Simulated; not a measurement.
# Co3TbGa2, RPBE: a self-consistent calculation at fixed positions

Program: an electronic-structure code (development build), plane waves with its own PAW datasets. The cell is strained, with displaced atoms. It was generated, and needn't be a real material.

## Input

Lengths are in Å, energies in eV and positions fractional. Keys for the starting density, mixing and convergence are left out.

```yaml
crystal:
  lattice:
    - [4.351856, 7.348762, 0.070415]
    - [-4.30847, 7.323713, 0.126451]
    - [-0.025834, 0.0524, 4.002134]
  atoms:
    - { symbol: Co, position: [0.485383, 0.474011, 0.511062] }
    - { symbol: Co, position: [0.493795, 0.005695, 0.527085] }
    - { symbol: Co, position: [0.007565, 0.500774, 0.524905] }
    - { symbol: Tb, position: [0.983445, 0.011229, 0.041889] }
    - { symbol: Ga, position: [0.336364, 0.338554, 0.965318] }
    - { symbol: Ga, position: [0.678645, 0.667595, 0.952126] }
kpoints:
  mp_grid: { grid: [3, 3, 5], shift: [0.0, 0.0, 0.0] }
magnetization:
  spin_polarized: false
scf:
  occupations: { method: methfessel_paxton, width: 0.0376 }
  lower_state_search: "off"
hamiltonian:
  pseudopotentials: { kind: paw }
  xc: rpbe
basis:
  ecutwfc: 420
```

## Result

- Free energy: -32907.5482 eV per cell, -5484.5914 eV per atom (its zero depends on the PAW datasets)
- Energy extrapolated to zero smearing: -32907.5471 eV per cell
- Valence electrons: 96
- k-points at the start of the run: 23
- Spin: not polarised

Electrons near each atom are the smooth valence density's integral over a sphere (radii in Å: Co 1.39, Tb 1.40, Ga 1.40). The spheres may overlap, only waves up to 11 Å⁻¹ are summed, and the values aren't ionic charges.

| Atom | Electrons |
|---|---|
| Co 1 | 15.82 |
| Co 2 | 15.78 |
| Co 3 | 15.79 |
| Tb 4 | 16.68 |
| Ga 5 | 11.54 |
| Ga 6 | 11.45 |

Long-wave Fourier components of the smooth valence density, as its integral over the cell times exp(-iG·r), in electrons:

| h k l | d, Å | Re | Im |
|---|---|---|---|
| 1 0 0 | 7.477 | -10.6 | -0.57 |
| 0 1 0 | 7.437 | -11.3 | -4.10 |
| 1 1 0 | 7.334 | -12.0 | 6.27 |
| 1 -1 0 | 4.330 | 20.8 | 0.42 |
| 2 1 0 | 4.269 | 21.5 | -3.34 |
| 1 2 0 | 4.247 | 22.0 | -8.60 |
| 0 0 1 | 4.001 | -8.87 | 7.40 |
| 2 0 0 | 3.739 | 43.3 | 6.14 |
| 0 2 0 | 3.719 | 44.3 | 1.82 |
| 2 2 0 | 3.667 | 43.2 | 7.57 |
| 0 1 1 | 3.560 | 15.4 | -4.96 |
| 1 1 1 | 3.552 | 16.7 | -12.4 |
| 1 0 1 | 3.531 | 16.6 | -2.92 |
| 1 0 -1 | 3.524 | 16.9 | 10.7 |

This state isn't known to be the ground state.
